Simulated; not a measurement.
# NbGa6, a composed functional: a self-consistent calculation at fixed positions

Program: an electronic-structure code (development build), plane waves with its own PAW datasets. The cell is a known structure type with other elements put in, at an estimated volume. It was generated, and needn't be a real material.

## Input

Lengths are in Å, energies in eV and positions fractional. Keys for the starting density, mixing and convergence are left out.

```yaml
crystal:
  lattice:
    - [5.042884, 0.0, 0.0]
    - [0.0, 5.042884, 0.0]
    - [0.0, 0.0, 5.042884]
  atoms:
    - { symbol: Nb, position: [0.0, 0.0, 0.0] }
    - { symbol: Ga, position: [0.2043, 0.5, 0.5] }
    - { symbol: Ga, position: [0.5, 0.2043, 0.5] }
    - { symbol: Ga, position: [0.7957, 0.5, 0.5] }
    - { symbol: Ga, position: [0.5, 0.7957, 0.5] }
    - { symbol: Ga, position: [0.5, 0.5, 0.2043] }
    - { symbol: Ga, position: [0.5, 0.5, 0.7957] }
kpoints:
  mp_grid: { grid: [2, 2, 2], shift: [0, 0, 0] }
magnetization:
  spin_polarized: false
scf:
  occupations: { method: fermi_dirac }
hamiltonian:
  pseudopotentials: { kind: paw }
  xc: { preset: r2scan0, exx: 0.258 }
basis:
  ecutwfc: 500
```

## Result

The hybrid ran on the mesh above. Its free energy and density were then corrected to a 4×4×4 mesh, by adding the change that an r2SCAN run showed between the two meshes.

- Free energy: -27277.8449 eV per cell, -3896.8350 eV per atom (its zero depends on the PAW datasets)
- Valence electrons: 91
- k-points at the start of the run: 4
- Spin: not polarised

Electrons near each atom are the smooth valence density's integral over a sphere (radii in Å: Nb 1.40, Ga 1.40). The spheres may overlap, only waves up to 11 Å⁻¹ are summed, and the values aren't ionic charges.

| Atom | Electrons |
|---|---|
| Nb 1 | 10.89 |
| Ga 2 | 13.65 |
| Ga 3 | 13.65 |
| Ga 4 | 13.65 |
| Ga 5 | 13.65 |
| Ga 6 | 13.65 |
| Ga 7 | 13.65 |

Long-wave Fourier components of the smooth valence density, as its integral over the cell times exp(-iG·r), in electrons:

| h k l | d, Å | Re | Im |
|---|---|---|---|
| 0 0 1 | 5.043 | -28.8 | 0.00 |
| 0 1 0 | 5.043 | -28.8 | 0.00 |
| 1 0 0 | 5.043 | -28.8 | 0.00 |
| 0 1 1 | 3.566 | 16.4 | 0.00 |
| 0 1 -1 | 3.566 | 16.4 | 0.00 |
| 1 0 1 | 3.566 | 16.4 | 0.00 |
| 1 0 -1 | 3.566 | 16.4 | 0.00 |
| 1 1 0 | 3.566 | 16.4 | 0.00 |
| 1 -1 0 | 3.566 | 16.4 | 0.00 |
| 1 1 1 | 2.912 | 21.7 | 0.00 |
| 1 1 -1 | 2.912 | 21.7 | 0.00 |
| 1 -1 1 | 2.912 | 21.7 | 0.00 |
| 1 -1 -1 | 2.912 | 21.7 | 0.00 |
| 0 0 2 | 2.521 | 24.6 | 0.00 |

This state isn't known to be the ground state.
